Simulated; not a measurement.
# H8Cl2N4Zn, PBE: a self-consistent calculation at fixed positions

Program: an electronic-structure code (development build), plane waves with its own PAW datasets. The cell is disordered. It was generated, and needn't be a real material.

## Input

Lengths are in Å, energies in eV and positions fractional. Keys for the starting density, mixing and convergence are left out.

```yaml
crystal:
  lattice:
    - [5.402137, -0.392871, -0.419884]
    - [-0.281102, 5.690513, 0.492981]
    - [0.485177, -0.263941, 4.637585]
  atoms:
    - { symbol: H, position: [0.90084, 0.557732, 0.291723] }
    - { symbol: H, position: [0.447085, 0.6292, 0.146935] }
    - { symbol: H, position: [0.060453, 0.086768, 0.118366] }
    - { symbol: H, position: [0.885252, 0.633289, 0.748886] }
    - { symbol: Cl, position: [0.549666, 0.517881, 0.560731] }
    - { symbol: Cl, position: [0.244553, 0.791792, 0.829162] }
    - { symbol: "N", position: [0.355797, 0.212064, 0.903169] }
    - { symbol: "N", position: [0.180046, 0.387408, 0.268118] }
    - { symbol: "N", position: [0.782792, 0.252648, 0.043452] }
    - { symbol: "N", position: [0.816681, 0.819824, 0.068031] }
    - { symbol: H, position: [0.001801, 0.776897, 0.469556] }
    - { symbol: H, position: [0.251693, 0.82885, 0.288688] }
    - { symbol: H, position: [0.479999, 0.244432, 0.265893] }
    - { symbol: H, position: [0.125098, 0.346638, 0.673875] }
    - { symbol: Zn, position: [0.706563, 0.027607, 0.555853] }
kpoints:
  mp_grid: { grid: [4, 3, 4], shift: [0.5, 0.0, 0.0] }
magnetization:
  spin_polarized: false
scf:
  occupations: { method: fermi_dirac }
  lower_state_search: "off"
hamiltonian:
  pseudopotentials: { kind: paw }
  xc: pbe
basis:
  ecutwfc: 420
```

## Result

- Free energy: -7112.7895 eV per cell, -474.1860 eV per atom (its zero depends on the PAW datasets)
- Energy extrapolated to zero smearing: -7112.6804 eV per cell
- Valence electrons: 54
- k-points at the start of the run: 24
- Spin: not polarised

Electrons near each atom are the smooth valence density's integral over a sphere (radii in Å: H 0.66, Cl 1.28, N 1.02, Zn 1.40). The spheres may overlap, only waves up to 11 Å⁻¹ are summed, and the values aren't ionic charges.

| Atom | Electrons |
|---|---|
| H 1 | 0.42 |
| H 2 | 0.40 |
| H 3 | 0.41 |
| H 4 | 0.43 |
| Cl 5 | 6.09 |
| Cl 6 | 6.06 |
| N 7 | 4.22 |
| N 8 | 4.23 |
| N 9 | 4.19 |
| N 10 | 4.25 |
| H 11 | 0.48 |
| H 12 | 0.45 |
| H 13 | 0.43 |
| H 14 | 0.42 |
| Zn 15 | 10.67 |

Long-wave Fourier components of the smooth valence density, as its integral over the cell times exp(-iG·r), in electrons:

| h k l | d, Å | Re | Im |
|---|---|---|---|
| 0 1 0 | 5.670 | 4.56 | -2.10 |
| 1 0 0 | 5.385 | -4.20 | 6.02 |
| 0 0 1 | 4.666 | -1.44 | 3.19 |
| 1 -1 0 | 4.182 | -0.20 | 6.29 |
| 1 1 0 | 3.676 | 1.27 | 11.4 |
| 0 1 1 | 3.654 | -3.98 | 3.94 |
| 1 0 1 | 3.587 | 5.56 | -11.8 |
| 0 1 -1 | 3.554 | 1.40 | -5.20 |
| 1 0 -1 | 3.469 | 4.95 | -1.87 |
| 1 -1 1 | 3.123 | 3.13 | -10.8 |
| 1 -1 -1 | 3.106 | -2.01 | -5.03 |
| 1 1 1 | 2.948 | -1.25 | -1.76 |
| 0 2 0 | 2.835 | -0.37 | 1.51 |
| 1 1 -1 | 2.831 | -0.26 | -8.41 |

This state isn't known to be the ground state.
